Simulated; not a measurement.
# Na2Cl4Br6, r2SCAN: a self-consistent calculation at fixed positions

Program: an electronic-structure code (development build), plane waves with its own PAW datasets. The cell is a known structure type with other elements put in, then strained and with its atoms displaced. It was generated, and needn't be a real material.

## Input

Lengths are in Å, energies in eV and positions fractional. Keys for the starting density, mixing and convergence are left out.

```yaml
crystal:
  lattice:
    - [4.926092, 6.210083, -0.032886]
    - [4.577614, -5.931498, 0.233084]
    - [-0.117898, 0.125216, -5.990226]
  atoms:
    - { symbol: Na, position: [0.671351, 0.316876, 0.750853] }
    - { symbol: Na, position: [0.321089, 0.681046, 0.254419] }
    - { symbol: Cl, position: [0.837479, 0.840601, 0.995083] }
    - { symbol: Cl, position: [0.160387, 0.149251, 0.509255] }
    - { symbol: Cl, position: [0.150188, 0.152411, 0.996403] }
    - { symbol: Cl, position: [0.846105, 0.845185, 0.503507] }
    - { symbol: Br, position: [0.117463, 0.884936, 0.749199] }
    - { symbol: Br, position: [0.886511, 0.111752, 0.25407] }
    - { symbol: Br, position: [0.600595, 0.831144, 0.753961] }
    - { symbol: Br, position: [0.403556, 0.161987, 0.245907] }
    - { symbol: Br, position: [0.830907, 0.591739, 0.264829] }
    - { symbol: Br, position: [0.171778, 0.404497, 0.74673] }
kpoints:
  mp_grid: { grid: [3, 3, 3], shift: [0.0, 0.5, 0.0] }
magnetization:
  spin_polarized: false
scf:
  occupations: { method: fermi_dirac }
  lower_state_search: "off"
hamiltonian:
  pseudopotentials: { kind: paw }
  xc: r2scan
basis:
  ecutwfc: 500
```

## Result

- Free energy: -24059.5383 eV per cell, -2004.9615 eV per atom (its zero depends on the PAW datasets)
- Energy extrapolated to zero smearing: -24059.3379 eV per cell
- Valence electrons: 88
- k-points at the start of the run: 14
- Spin: not polarised

Electrons near each atom are the smooth valence density's integral over a sphere (radii in Å: Na 1.40, Cl 1.28, Br 1.40). The spheres may overlap, only waves up to 11 Å⁻¹ are summed, and the values aren't ionic charges.

| Atom | Electrons |
|---|---|
| Na 1 | 8.03 |
| Na 2 | 8.03 |
| Cl 3 | 6.31 |
| Cl 4 | 6.33 |
| Cl 5 | 6.32 |
| Cl 6 | 6.34 |
| Br 7 | 6.10 |
| Br 8 | 6.08 |
| Br 9 | 6.10 |
| Br 10 | 6.07 |
| Br 11 | 6.09 |
| Br 12 | 6.10 |

Long-wave Fourier components of the smooth valence density, as its integral over the cell times exp(-iG·r), in electrons:

| h k l | d, Å | Re | Im |
|---|---|---|---|
| 1 0 0 | 7.694 | 11.3 | -0.09 |
| 0 1 0 | 7.263 | 12.5 | 0.30 |
| 1 -1 0 | 6.059 | 16.8 | -0.54 |
| 0 0 1 | 5.982 | -0.67 | 0.75 |
| 0 1 -1 | 4.758 | -3.80 | -0.57 |
| 1 1 0 | 4.743 | -0.82 | 0.11 |
| 1 0 -1 | 4.737 | 3.42 | 0.16 |
| 1 0 1 | 4.708 | -4.33 | 0.20 |
| 0 1 1 | 4.489 | 4.83 | -0.04 |
| 1 -1 1 | 4.355 | 2.46 | 1.76 |
| 1 -1 -1 | 4.165 | -2.42 | -0.55 |
| 2 0 0 | 3.847 | -16.1 | -0.48 |
| 2 -1 0 | 3.798 | 21.2 | 0.83 |
| 1 1 -1 | 3.796 | 0.54 | 0.11 |

This state isn't known to be the ground state.
